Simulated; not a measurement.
# Sn3Nb10Si2, PBE: a self-consistent calculation at fixed positions

Program: an electronic-structure code (development build), plane waves with its own PAW datasets. The cell is a crystal's, with a point defect. It was generated, and needn't be a real material.

## Input

Lengths are in Å, energies in eV and positions fractional. Keys for the starting density, mixing and convergence are left out.

```yaml
crystal:
  lattice:
    - [0.018646, -0.001838, 5.201659]
    - [5.374139, -5.348061, 2.621842]
    - [5.34803, 5.340598, -2.583588]
  atoms:
    - { symbol: Sn, position: [0.148444, 0.151009, 0.470123] }
    - { symbol: Sn, position: [0.354546, 0.471902, 0.144844] }
    - { symbol: Sn, position: [0.868118, 0.830829, 0.505388] }
    - { symbol: Nb, position: [0.186592, 0.795382, 0.275001] }
    - { symbol: Nb, position: [0.073343, 0.711439, 0.828141] }
    - { symbol: Nb, position: [0.768431, 0.178869, 0.711578] }
    - { symbol: Nb, position: [0.925519, 0.307368, 0.122351] }
    - { symbol: Nb, position: [0.27306, 0.26554, 0.826535] }
    - { symbol: Nb, position: [0.503655, 0.821274, 0.756546] }
    - { symbol: Nb, position: [0.704246, 0.71648, 0.13758] }
    - { symbol: Nb, position: [0.523239, 0.153066, 0.261115] }
    - { symbol: Nb, position: [0.710431, 0.528917, 0.480321] }
    - { symbol: Nb, position: [0.250537, 0.528822, 0.521633] }
    - { symbol: Si, position: [0.238435, 0.97749, 0.992197] }
    - { symbol: Si, position: [0.703739, 0.0286, 0.98656] }
kpoints:
  mp_grid: { grid: [4, 3, 3], shift: [0.0, 0.0, 0.5] }
magnetization:
  spin_polarized: false
scf:
  occupations: { method: fermi_dirac }
  lower_state_search: "off"
hamiltonian:
  pseudopotentials: { kind: paw }
  xc: pbe
basis:
  ecutwfc: 420
```

## Result

- Free energy: -64865.2997 eV per cell, -4324.3533 eV per atom (its zero depends on the PAW datasets)
- Energy extrapolated to zero smearing: -64865.0815 eV per cell
- Valence electrons: 180
- k-points at the start of the run: 19
- Spin: not polarised

Electrons near each atom are the smooth valence density's integral over a sphere (radii in Å: Sn 1.40, Nb 1.40, Si 1.40). The spheres may overlap, only waves up to 11 Å⁻¹ are summed, and the values aren't ionic charges.

| Atom | Electrons |
|---|---|
| Sn 1 | 12.39 |
| Sn 2 | 12.70 |
| Sn 3 | 12.68 |
| Nb 4 | 11.43 |
| Nb 5 | 11.41 |
| Nb 6 | 11.18 |
| Nb 7 | 11.23 |
| Nb 8 | 11.37 |
| Nb 9 | 11.35 |
| Nb 10 | 11.33 |
| Nb 11 | 11.37 |
| Nb 12 | 11.46 |
| Nb 13 | 11.53 |
| Si 14 | 3.64 |
| Si 15 | 3.73 |

Long-wave Fourier components of the smooth valence density, as its integral over the cell times exp(-iG·r), in electrons:

| h k l | d, Å | Re | Im |
|---|---|---|---|
| 0 1 0 | 7.574 | -5.82 | 4.47 |
| 0 0 1 | 7.564 | -11.9 | -7.86 |
| 0 1 1 | 5.361 | -2.25 | 4.49 |
| 0 1 -1 | 5.343 | 0.47 | -13.9 |
| 1 1 0 | 4.693 | -3.84 | 11.4 |
| 1 1 -1 | 4.678 | -1.65 | 4.38 |
| 1 0 0 | 4.676 | 2.96 | -7.68 |
| 1 0 -1 | 4.667 | -7.76 | -7.10 |
| 0 2 0 | 3.787 | -30.5 | -7.43 |
| 0 0 2 | 3.782 | -6.86 | -8.39 |
| 1 2 0 | 3.537 | -14.5 | -3.21 |
| 1 1 1 | 3.534 | -5.04 | -4.08 |
| 1 2 -1 | 3.528 | 1.20 | -9.38 |
| 1 0 1 | 3.524 | -8.70 | 1.23 |

This state isn't known to be the ground state.
